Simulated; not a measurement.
# CaO, PBE: a self-consistent calculation at fixed positions

Program: an electronic-structure code (development build), plane waves with its own PAW datasets. The cell matches entry 1011094 of the Crystallography Open Database, at 1.081 times its volume per atom.

## Input

Lengths are in Å, energies in eV and positions fractional. Keys for the starting density, mixing and convergence are left out.

```yaml
crystal:
  lattice:
    - [0.0, 2.469238, 2.469238]
    - [2.469238, 0.0, 2.469238]
    - [2.469238, 2.469238, 0.0]
  atoms:
    - { symbol: Ca, position: [0.0, 0.0, 0.0] }
    - { symbol: O, position: [0.5, 0.5, 0.5] }
kpoints:
  mp_grid: { grid: [6, 6, 6], shift: [0.0, 0.0, 0.0] }
magnetization:
  spin_polarized: false
scf:
  occupations: { method: fermi_dirac }
  lower_state_search: "off"
hamiltonian:
  pseudopotentials: { kind: paw }
  xc: pbe
basis:
  ecutwfc: 420
```

## Result

- Free energy: -2387.6841 eV per cell, -1193.8421 eV per atom (its zero depends on the PAW datasets)
- Energy extrapolated to zero smearing: -2387.6841 eV per cell
- Valence electrons: 16
- k-points at the start of the run: 16
- Spin: not polarised

Electrons near each atom are the smooth valence density's integral over a sphere (radii in Å: Ca 1.40, O 0.95). The spheres may overlap, only waves up to 11 Å⁻¹ are summed, and the values aren't ionic charges.

| Atom | Electrons |
|---|---|
| Ca 1 | 8.55 |
| O 2 | 5.62 |

Long-wave Fourier components of the smooth valence density, as its integral over the cell times exp(-iG·r), in electrons:

| h k l | d, Å | Re | Im |
|---|---|---|---|
| 0 0 1 | 2.851 | 0.99 | 0.00 |
| 0 1 0 | 2.851 | 0.99 | 0.00 |
| 1 0 0 | 2.851 | 0.99 | 0.00 |
| 1 1 1 | 2.851 | 0.99 | 0.00 |
| 0 1 1 | 2.469 | 8.64 | 0.00 |
| 1 0 1 | 2.469 | 8.64 | 0.00 |
| 1 1 0 | 2.469 | 8.64 | 0.00 |
| 0 1 -1 | 1.746 | 5.19 | 0.00 |
| 1 0 -1 | 1.746 | 5.19 | 0.00 |
| 1 1 2 | 1.746 | 5.19 | 0.00 |
| 1 2 1 | 1.746 | 5.19 | 0.00 |
| 1 -1 0 | 1.746 | 5.19 | 0.00 |
| 2 1 1 | 1.746 | 5.19 | 0.00 |
| 0 1 2 | 1.489 | 0.27 | 0.00 |

This state isn't known to be the ground state.
